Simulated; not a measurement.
# PdPt2, PBE: a self-consistent calculation at fixed positions

Program: an electronic-structure code (development build), plane waves with its own PAW datasets. The cell is a known structure type with other elements put in, then strained and with its atoms displaced. It was generated, and needn't be a real material.

## Input

Lengths are in Å, energies in eV and positions fractional. Keys for the starting density, mixing and convergence are left out.

```yaml
crystal:
  lattice:
    - [-0.044767, 0.016358, 3.805204]
    - [2.755679, -0.002376, -0.031423]
    - [1.396662, 4.126613, -1.901103]
  atoms:
    - { symbol: Pd, position: [0.980601, 0.000144, 0.962517] }
    - { symbol: Pt, position: [0.339049, 0.639978, 0.724262] }
    - { symbol: Pt, position: [0.626929, 0.339991, 0.285943] }
kpoints:
  mp_grid: { grid: [5, 7, 4], shift: [0.0, 0.5, 0.0] }
magnetization:
  spin_polarized: false
scf:
  occupations: { method: fermi_dirac }
  lower_state_search: "off"
hamiltonian:
  pseudopotentials: { kind: paw }
  xc: pbe
basis:
  ecutwfc: 420
```

## Result

- Free energy: -32017.4033 eV per cell, -10672.4678 eV per atom (its zero depends on the PAW datasets)
- Energy extrapolated to zero smearing: -32017.3370 eV per cell
- Valence electrons: 54
- k-points at the start of the run: 71
- Spin: not polarised

Electrons near each atom are the smooth valence density's integral over a sphere (radii in Å: Pd 1.40, Pt 1.40). The spheres may overlap, only waves up to 11 Å⁻¹ are summed, and the values aren't ionic charges.

| Atom | Electrons |
|---|---|
| Pd 1 | 17.77 |
| Pt 2 | 17.39 |
| Pt 3 | 17.23 |

Long-wave Fourier components of the smooth valence density, as its integral over the cell times exp(-iG·r), in electrons:

| h k l | d, Å | Re | Im |
|---|---|---|---|
| 0 0 1 | 4.136 | 8.51 | 3.46 |
| 1 0 0 | 3.467 | -2.22 | -0.04 |
| 1 0 -1 | 3.445 | -2.95 | -3.66 |
| 0 1 0 | 2.615 | -0.77 | -0.71 |
| 0 1 1 | 2.613 | -2.80 | 2.00 |
| 1 -1 -1 | 2.256 | 23.9 | 0.18 |
| 1 0 1 | 2.241 | 21.7 | 4.05 |
| 1 0 -2 | 2.224 | 21.0 | -0.69 |
| 1 1 0 | 2.207 | 23.1 | 3.54 |
| 0 0 2 | 2.068 | -5.62 | 4.36 |
| 1 -1 0 | 1.986 | 3.89 | 0.75 |
| 1 -1 -2 | 1.976 | 5.50 | -2.62 |
| 0 1 -1 | 1.950 | 17.9 | -0.62 |
| 1 1 1 | 1.950 | 4.85 | 2.23 |

This state isn't known to be the ground state.
